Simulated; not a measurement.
# Tb8Pd4, PBE: a self-consistent calculation at fixed positions

Program: an electronic-structure code (development build), plane waves with its own PAW datasets. The cell is a known structure type with other elements put in, at an estimated volume. It was generated, and needn't be a real material.

## Input

Lengths are in Å, energies in eV and positions fractional. Keys for the starting density, mixing and convergence are left out.

```yaml
crystal:
  lattice:
    - [2.01520862, 3.49044656, 0.0]
    - [6.04562785, -3.49044656, 0.0]
    - [0.0, 0.0, 10.8171238]
  atoms:
    - { symbol: Tb, position: [0.0, 0.3333, 0.375], spin: 6.0 }
    - { symbol: Tb, position: [0.5, 0.8333, 0.375], spin: -6.0 }
    - { symbol: Tb, position: [0.49995, 0.16665, 0.875], spin: 6.0 }
    - { symbol: Tb, position: [0.99995, 0.66665, 0.875], spin: -6.0 }
    - { symbol: Tb, position: [0.0, 0.0, 0.625], spin: 6.0 }
    - { symbol: Tb, position: [0.5, 0.5, 0.625], spin: -6.0 }
    - { symbol: Tb, position: [0.0, 0.0, 0.125], spin: 6.0 }
    - { symbol: Tb, position: [0.5, 0.5, 0.125], spin: -6.0 }
    - { symbol: Pd, position: [0.0, 0.3333, 0.0], spin: 1.0 }
    - { symbol: Pd, position: [0.5, 0.8333, 0.0], spin: -1.0 }
    - { symbol: Pd, position: [0.49995, 0.16665, 0.5], spin: 1.0 }
    - { symbol: Pd, position: [0.99995, 0.66665, 0.5], spin: -1.0 }
kpoints:
  mp_grid: { grid: [5, 3, 2], shift: [0.5, 0.5, 0.0] }
magnetization:
  spin_polarized: true
scf:
  occupations: { method: fermi_dirac }
hamiltonian:
  pseudopotentials: { kind: paw }
  xc: pbe
basis:
  ecutwfc: 420
```

## Result

- Free energy: -107444.7767 eV per cell, -8953.7314 eV per atom (its zero depends on the PAW datasets)
- Energy extrapolated to zero smearing: -107443.9715 eV per cell
- Valence electrons: 224
- k-points at the start of the run: 16
- Spin: collinear

Electrons near each atom are the smooth valence density's integral over a sphere (radii in Å: Tb 1.40, Pd 1.40). The spheres may overlap, only waves up to 11 Å⁻¹ are summed, and the values aren't ionic charges. The spin moments are the program's own, from other spheres that don't overlap.

| Atom | Electrons | Spin moment, μB |
|---|---|---|
| Tb 1 | 16.91 | 5.79 |
| Tb 2 | 16.91 | -5.79 |
| Tb 3 | 16.91 | 5.79 |
| Tb 4 | 16.91 | -5.79 |
| Tb 5 | 16.90 | 5.79 |
| Tb 6 | 16.90 | -5.79 |
| Tb 7 | 16.90 | 5.79 |
| Tb 8 | 16.90 | -5.79 |
| Pd 9 | 17.65 | 0.00 |
| Pd 10 | 17.65 | 0.00 |
| Pd 11 | 17.65 | 0.00 |
| Pd 12 | 17.65 | 0.00 |

Long-wave Fourier components of the smooth valence density, as its integral over the cell times exp(-iG·r), in electrons:

| h k l | d, Å | Re | Im |
|---|---|---|---|
| 0 0 2 | 5.409 | 62.8 | 0.02 |
| 1 -1 0 | 3.490 | -0.36 | 0.00 |
| 0 2 0 | 3.490 | -0.39 | -0.02 |
| 1 1 0 | 3.490 | -0.39 | -0.02 |
| 1 -1 1 | 3.322 | 30.2 | 13.1 |
| 1 -1 -1 | 3.322 | -30.2 | 13.1 |
| 0 2 1 | 3.322 | 30.2 | 13.1 |
| 0 2 -1 | 3.322 | -30.2 | 13.1 |
| 1 1 1 | 3.322 | -30.2 | -13.1 |
| 1 1 -1 | 3.322 | 30.2 | -13.1 |
| 1 -1 2 | 2.933 | -22.7 | -67.9 |
| 1 -1 -2 | 2.933 | -22.7 | 67.9 |
| 0 2 2 | 2.933 | -22.7 | -67.9 |
| 0 2 -2 | 2.933 | -22.7 | 67.9 |

A later search on this cell and these settings reached a state 1.1 meV per atom lower, so the state above isn't the ground state. An open f shell has many self-consistent states, and a run often ends in a higher one.
